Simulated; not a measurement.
# H2Cl2Er2, PBEsol with spin-orbit coupling: a self-consistent calculation at fixed positions

Program: an electronic-structure code (development build), plane waves with its own PAW datasets. The cell is strained, with displaced atoms. It was generated, and needn't be a real material.

## Input

Lengths are in Å, energies in eV and positions fractional. Keys for the starting density, mixing and convergence are left out.

```yaml
crystal:
  lattice:
    - [1.879262, 3.216629, 0.082837]
    - [-1.752698, 3.143557, -0.05347]
    - [-1.461453, 1.064967, 9.348067]
  atoms:
    - { symbol: H, position: [0.207065, 0.566537, 0.597172] }
    - { symbol: H, position: [0.827481, 0.366273, 0.404508] }
    - { symbol: Cl, position: [0.301091, 0.253749, 0.175108] }
    - { symbol: Cl, position: [0.520387, 0.80696, 0.80697] }
    - { symbol: Er, position: [0.076866, 0.806848, 0.331695], spin: 3, spin_axis: [-0.15349, 0.11185, 0.9818] }
    - { symbol: Er, position: [0.926789, 0.115245, 0.679698], spin: -3, spin_axis: [-0.15349, 0.11185, 0.9818] }
kpoints:
  mp_grid: { grid: [6, 6, 2], shift: [0.5, 0.0, 0.0] }
magnetization:
  noncollinear: true
  spin_orbit: true
scf:
  occupations: { method: fermi_dirac }
hamiltonian:
  pseudopotentials: { kind: paw_fr }
  xc: pbesol
basis:
  ecutwfc: 420
```

## Result

- Free energy: -26134.2245 eV per cell, -4355.7041 eV per atom (its zero depends on the PAW datasets)
- Energy extrapolated to zero smearing: -26134.0563 eV per cell
- Valence electrons: 60
- k-points at the start of the run: 72
- Spin: spinor wavefunctions
- Total spin moment of the cell: about (-0.8, -0.8, 0.0) μB

Electrons near each atom are the smooth valence density's integral over a sphere (radii in Å: H 0.66, Cl 1.28, Er 1.40). The spheres may overlap, only waves up to 11 Å⁻¹ are summed, and the values aren't ionic charges. The spin moments are the program's own, under a smooth weight round each atom that overlaps its neighbours', so an atom can show some of a neighbour's spin and they needn't add up to the total.

| Atom | Electrons | Spin moment (x, y, z), μB |
|---|---|---|
| H 1 | 0.67 | -0.01, -0.02, -0.07 |
| H 2 | 0.68 | -0.03, -0.01, 0.09 |
| Cl 3 | 6.37 | -0.01, 0.00, 0.02 |
| Cl 4 | 6.52 | 0.00, -0.01, -0.03 |
| Er 5 | 20.16 | -0.63, -0.26, 1.97 |
| Er 6 | 20.36 | -0.13, -0.47, -1.99 |

Long-wave Fourier components of the smooth valence density, as its integral over the cell times exp(-iG·r), in electrons:

| h k l | d, Å | Re | Im |
|---|---|---|---|
| 0 0 1 | 9.392 | -15.5 | 0.98 |
| 0 0 2 | 4.696 | -27.2 | 0.62 |
| 1 0 0 | 3.206 | 22.5 | -3.58 |
| 1 1 0 | 3.156 | 20.7 | 4.02 |
| 0 0 3 | 3.131 | 23.0 | -4.40 |
| 1 1 1 | 3.105 | 1.42 | 0.94 |
| 1 0 -1 | 3.078 | 0.29 | 1.11 |
| 0 1 0 | 3.061 | 16.2 | 3.54 |
| 0 1 1 | 3.057 | 8.04 | 3.84 |
| 1 0 1 | 2.993 | -28.3 | -2.58 |
| 1 1 -1 | 2.889 | -27.8 | -8.06 |
| 0 1 -1 | 2.783 | -19.0 | -8.82 |
| 1 1 2 | 2.776 | -17.5 | -0.96 |
| 0 1 2 | 2.774 | -31.9 | -4.25 |

A later search on this cell and these settings reached a lower state, so the state above isn't the ground state. An open f shell has many self-consistent states, and a run often ends in a higher one.
